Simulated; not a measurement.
# LuBi2O4Br, a composed functional: a self-consistent calculation at fixed positions

Program: an electronic-structure code (development build), plane waves with its own PAW datasets. The cell is strained, with displaced atoms. It was generated, and needn't be a real material.

## Input

Lengths are in Å, energies in eV and positions fractional. Keys for the starting density, mixing and convergence are left out.

```yaml
crystal:
  lattice:
    - [3.911108, 0.005114, 0.030103]
    - [0.005114, 3.946731, 0.026031]
    - [0.07148, 0.061812, 9.426684]
  atoms:
    - { symbol: Lu, position: [0.010863, 0.979048, 0.976901] }
    - { symbol: Bi, position: [0.467006, 0.473967, 0.721613] }
    - { symbol: Bi, position: [0.509262, 0.449671, 0.265865] }
    - { symbol: O, position: [0.502821, 0.976095, 0.868872] }
    - { symbol: O, position: [0.024533, 0.544492, 0.858765] }
    - { symbol: O, position: [0.464237, 0.994603, 0.15796] }
    - { symbol: O, position: [0.03525, 0.495882, 0.119545] }
    - { symbol: Br, position: [0.027871, 0.011322, 0.484641] }
kpoints:
  mp_grid: { grid: [3, 3, 1], shift: [0, 0, 0] }
magnetization:
  spin_polarized: false
scf:
  occupations: { method: fermi_dirac, width: 0.0298 }
hamiltonian:
  pseudopotentials: { kind: paw }
  xc:
    exchange: pbe
    correlation: pbe
    exx: [{ coeff: 0.249, omega: 0.442 }, { coeff: 0.109 }]
basis:
  ecutwfc: 420
```

## Result

The hybrid ran on the mesh above. Its free energy and density were then corrected to a 5×5×2 mesh, by adding the change that a PBE run showed between the two meshes.

- Free energy: -44586.4554 eV per cell, -5573.3069 eV per atom (its zero depends on the PAW datasets)
- Valence electrons: 86
- k-points at the start of the run: 5
- Spin: not polarised

Electrons near each atom are the smooth valence density's integral over a sphere (radii in Å: Lu 1.40, Bi 1.40, O 0.95, Br 1.40). The spheres may overlap, only waves up to 11 Å⁻¹ are summed, and the values aren't ionic charges.

| Atom | Electrons |
|---|---|
| Lu 1 | 23.04 |
| Bi 2 | 12.54 |
| Bi 3 | 12.66 |
| O 4 | 5.70 |
| O 5 | 5.73 |
| O 6 | 5.69 |
| O 7 | 5.64 |
| Br 8 | 6.07 |

Long-wave Fourier components of the smooth valence density, as its integral over the cell times exp(-iG·r), in electrons:

| h k l | d, Å | Re | Im |
|---|---|---|---|
| 0 0 1 | 9.425 | 28.6 | 2.48 |
| 0 0 2 | 4.713 | 0.43 | 5.55 |
| 0 1 0 | 3.946 | 4.75 | -0.12 |
| 1 0 0 | 3.911 | 4.23 | -6.48 |
| 0 1 1 | 3.657 | 13.4 | 5.94 |
| 1 0 1 | 3.632 | 19.5 | 1.42 |
| 0 1 -1 | 3.623 | 20.1 | 3.41 |
| 1 0 -1 | 3.593 | 16.8 | -5.81 |
| 0 0 3 | 3.142 | 4.20 | 8.04 |
| 0 1 2 | 3.045 | 30.0 | 12.4 |
| 1 0 2 | 3.032 | 34.4 | 5.90 |
| 0 1 -2 | 3.006 | 34.6 | -2.11 |
| 1 0 -2 | 2.987 | 37.0 | -6.10 |
| 1 1 0 | 2.781 | 15.9 | 5.84 |

This state isn't known to be the ground state.
